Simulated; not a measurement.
# I2Cs2S6Zn2, PBEsol: a self-consistent calculation at fixed positions

Program: an electronic-structure code (development build), plane waves with its own PAW datasets. The cell is a known structure type with other elements put in, then strained and with its atoms displaced. It was generated, and needn't be a real material.

## Input

Lengths are in Å, energies in eV and positions fractional. Keys for the starting density, mixing and convergence are left out.

```yaml
crystal:
  lattice:
    - [4.287608, -0.023541, -0.027349]
    - [2.188019, -8.164821, 0.068581]
    - [0.072405, 0.11594, -11.486913]
  atoms:
    - { symbol: I, position: [0.982466, 0.003611, 0.011089] }
    - { symbol: I, position: [0.933665, 0.03701, 0.495636] }
    - { symbol: Cs, position: [0.756491, 0.497574, 0.754104] }
    - { symbol: Cs, position: [0.25425, 0.46535, 0.233611] }
    - { symbol: S, position: [0.419139, 0.244934, 0.949434] }
    - { symbol: S, position: [0.633165, 0.746708, 0.437507] }
    - { symbol: S, position: [0.620149, 0.785908, 0.065746] }
    - { symbol: S, position: [0.356051, 0.245015, 0.567336] }
    - { symbol: S, position: [0.033631, 0.907031, 0.752737] }
    - { symbol: S, position: [0.919738, 0.108205, 0.278998] }
    - { symbol: Zn, position: [0.490409, 0.08967, 0.767193] }
    - { symbol: Zn, position: [0.589913, 0.921453, 0.244662] }
kpoints:
  mp_grid: { grid: [4, 3, 2], shift: [0.0, 0.5, 0.0] }
magnetization:
  spin_polarized: false
scf:
  occupations: { method: fermi_dirac }
  lower_state_search: "off"
hamiltonian:
  pseudopotentials: { kind: paw }
  xc: pbesol
basis:
  ecutwfc: 420
```

## Result

- Free energy: -37908.9058 eV per cell, -3159.0755 eV per atom (its zero depends on the PAW datasets)
- Energy extrapolated to zero smearing: -37908.7634 eV per cell
- Valence electrons: 112
- k-points at the start of the run: 14
- Spin: not polarised

Electrons near each atom are the smooth valence density's integral over a sphere (radii in Å: I 1.40, Cs 1.40, S 1.32, Zn 1.40). The spheres may overlap, only waves up to 11 Å⁻¹ are summed, and the values aren't ionic charges.

| Atom | Electrons |
|---|---|
| I 1 | 14.86 |
| I 2 | 14.81 |
| Cs 3 | 6.67 |
| Cs 4 | 6.67 |
| S 5 | 5.10 |
| S 6 | 4.98 |
| S 7 | 5.13 |
| S 8 | 5.07 |
| S 9 | 5.10 |
| S 10 | 5.18 |
| Zn 11 | 11.04 |
| Zn 12 | 11.11 |

Long-wave Fourier components of the smooth valence density, as its integral over the cell times exp(-iG·r), in electrons:

| h k l | d, Å | Re | Im |
|---|---|---|---|
| 0 0 1 | 11.484 | 1.84 | -1.81 |
| 0 1 0 | 8.151 | 45.5 | -6.79 |
| 0 1 -1 | 6.712 | -9.79 | 4.56 |
| 0 1 1 | 6.585 | 12.6 | 0.68 |
| 0 0 2 | 5.742 | -0.53 | 0.44 |
| 0 1 -2 | 4.740 | 12.0 | -3.31 |
| 0 1 2 | 4.650 | 14.9 | -0.50 |
| 1 1 0 | 4.158 | 1.78 | 10.2 |
| 1 0 0 | 4.135 | 1.97 | 12.6 |
| 0 2 0 | 4.076 | 28.9 | -3.70 |
| 1 1 1 | 3.918 | -1.57 | 2.47 |
| 1 0 1 | 3.912 | 1.24 | -5.06 |
| 1 1 -1 | 3.900 | -0.61 | 0.17 |
| 1 0 -1 | 3.869 | -5.19 | -1.69 |

This state isn't known to be the ground state.
